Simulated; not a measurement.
# BeBa3As2Sr, r2SCAN: a self-consistent calculation at fixed positions

Program: an electronic-structure code (development build), plane waves with its own PAW datasets. The cell is a crystal's, with a point defect. It was generated, and needn't be a real material.

## Input

Lengths are in Å, energies in eV and positions fractional. Keys for the starting density, mixing and convergence are left out.

```yaml
crystal:
  lattice:
    - [2.921165, 5.26263, -0.059498]
    - [-2.922992, 5.263685, -0.114346]
    - [0.083643, -3.660717, 8.395861]
  atoms:
    - { symbol: Be, position: [0.019077, 0.007961, 0.00429] }
    - { symbol: Ba, position: [0.378045, 0.3713, 0.130288] }
    - { symbol: Ba, position: [0.616181, 0.624261, 0.870404] }
    - { symbol: As, position: [0.078186, 0.086454, 0.250657] }
    - { symbol: As, position: [0.910243, 0.932886, 0.767177] }
    - { symbol: Ba, position: [0.221413, 0.210988, 0.62707] }
    - { symbol: Sr, position: [0.789342, 0.802286, 0.382562] }
kpoints:
  mp_grid: { grid: [4, 4, 2], shift: [0.0, 0.5, 0.0] }
magnetization:
  spin_polarized: false
scf:
  occupations: { method: gaussian, width: 0.0244 }
  lower_state_search: "off"
hamiltonian:
  pseudopotentials: { kind: paw }
  xc: r2scan
basis:
  ecutwfc: 500
```

## Result

- Free energy: -31274.6288 eV per cell, -4467.8041 eV per atom (its zero depends on the PAW datasets)
- Energy extrapolated to zero smearing: -31274.6267 eV per cell
- Valence electrons: 72
- k-points at the start of the run: 16
- Spin: not polarised

Electrons near each atom are the smooth valence density's integral over a sphere (radii in Å: Be 1.31, Ba 1.40, As 1.40, Sr 1.40). The spheres may overlap, only waves up to 11 Å⁻¹ are summed, and the values aren't ionic charges.

| Atom | Electrons |
|---|---|
| Be 1 | 2.22 |
| Ba 2 | 7.36 |
| Ba 3 | 7.37 |
| As 4 | 14.10 |
| As 5 | 14.16 |
| Ba 6 | 7.38 |
| Sr 7 | 7.97 |

Long-wave Fourier components of the smooth valence density, as its integral over the cell times exp(-iG·r), in electrons:

| h k l | d, Å | Re | Im |
|---|---|---|---|
| 0 0 1 | 8.333 | 2.31 | -0.01 |
| 1 1 -1 | 5.184 | 18.8 | -0.65 |
| 1 0 0 | 5.005 | 17.0 | 1.08 |
| 0 1 0 | 4.972 | 18.9 | -1.04 |
| 1 1 0 | 4.790 | 3.93 | 0.63 |
| 0 1 -1 | 4.785 | 3.56 | -0.25 |
| 1 0 -1 | 4.729 | 4.41 | 0.81 |
| 0 0 2 | 4.167 | -23.0 | 3.39 |
| 1 1 -2 | 4.095 | -14.9 | -0.82 |
| 1 0 1 | 3.955 | -14.2 | -1.19 |
| 0 1 1 | 3.891 | -13.6 | -0.17 |
| 0 1 -2 | 3.635 | -1.51 | -0.92 |
| 1 0 -2 | 3.573 | -1.08 | -2.60 |
| 1 1 1 | 3.563 | -1.49 | 0.80 |

This state isn't known to be the ground state.
